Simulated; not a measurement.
# Ba2CuBrO2, PBE: a self-consistent calculation at fixed positions

Program: an electronic-structure code (development build), plane waves with its own PAW datasets. The cell is strained, with displaced atoms. It was generated, and needn't be a real material.

## Input

Lengths are in Å, energies in eV and positions fractional. Keys for the starting density, mixing and convergence are left out.

```yaml
crystal:
  lattice:
    - [4.15839, 0.146156, 0.081718]
    - [-1.95262, 3.541929, 0.017729]
    - [-1.849829, 1.286879, 9.869781]
  atoms:
    - { symbol: Ba, position: [0.766495, 0.253794, 0.243609] }
    - { symbol: Ba, position: [0.250709, 0.723241, 0.758896] }
    - { symbol: Cu, position: [0.49762, 0.502639, 0.502177] }
    - { symbol: Br, position: [0.004121, 0.009501, 0.001059] }
    - { symbol: O, position: [0.438419, 0.559193, 0.31867] }
    - { symbol: O, position: [0.580072, 0.443058, 0.693536] }
kpoints:
  mp_grid: { grid: [5, 5, 2], shift: [0.0, 0.0, 0.0] }
magnetization:
  spin_polarized: false
scf:
  occupations: { method: fermi_dirac }
  lower_state_search: "off"
hamiltonian:
  pseudopotentials: { kind: paw }
  xc: pbe
basis:
  ecutwfc: 420
```

## Result

- Free energy: -22449.4700 eV per cell, -3741.5783 eV per atom (its zero depends on the PAW datasets)
- Energy extrapolated to zero smearing: -22449.4700 eV per cell
- Valence electrons: 58
- k-points at the start of the run: 26
- Spin: not polarised

Electrons near each atom are the smooth valence density's integral over a sphere (radii in Å: Ba 1.40, Cu 1.40, Br 1.40, O 0.95). The spheres may overlap, only waves up to 11 Å⁻¹ are summed, and the values aren't ionic charges.

| Atom | Electrons |
|---|---|
| Ba 1 | 7.44 |
| Ba 2 | 7.48 |
| Cu 3 | 18.94 |
| Br 4 | 6.14 |
| O 5 | 5.68 |
| O 6 | 5.67 |

Long-wave Fourier components of the smooth valence density, as its integral over the cell times exp(-iG·r), in electrons:

| h k l | d, Å | Re | Im |
|---|---|---|---|
| 0 0 1 | 9.882 | -15.6 | 0.40 |
| 0 0 2 | 4.941 | 1.48 | 0.27 |
| 1 0 0 | 3.702 | -20.5 | 0.17 |
| 0 1 0 | 3.568 | -22.1 | 0.04 |
| 1 0 -1 | 3.558 | 17.8 | 0.65 |
| 0 1 1 | 3.529 | 17.1 | -1.61 |
| 1 -1 -1 | 3.463 | -21.0 | -0.42 |
| 1 -1 0 | 3.413 | 17.1 | 1.33 |
| 1 0 1 | 3.383 | 26.8 | -0.57 |
| 0 0 3 | 3.294 | -4.00 | -0.47 |
| 0 1 -1 | 3.206 | 26.2 | 0.40 |
| 1 -1 -2 | 3.140 | 25.6 | 0.22 |
| 0 1 2 | 3.123 | -7.83 | 0.09 |
| 1 0 -2 | 3.078 | -9.59 | -0.56 |

This state isn't known to be the ground state.
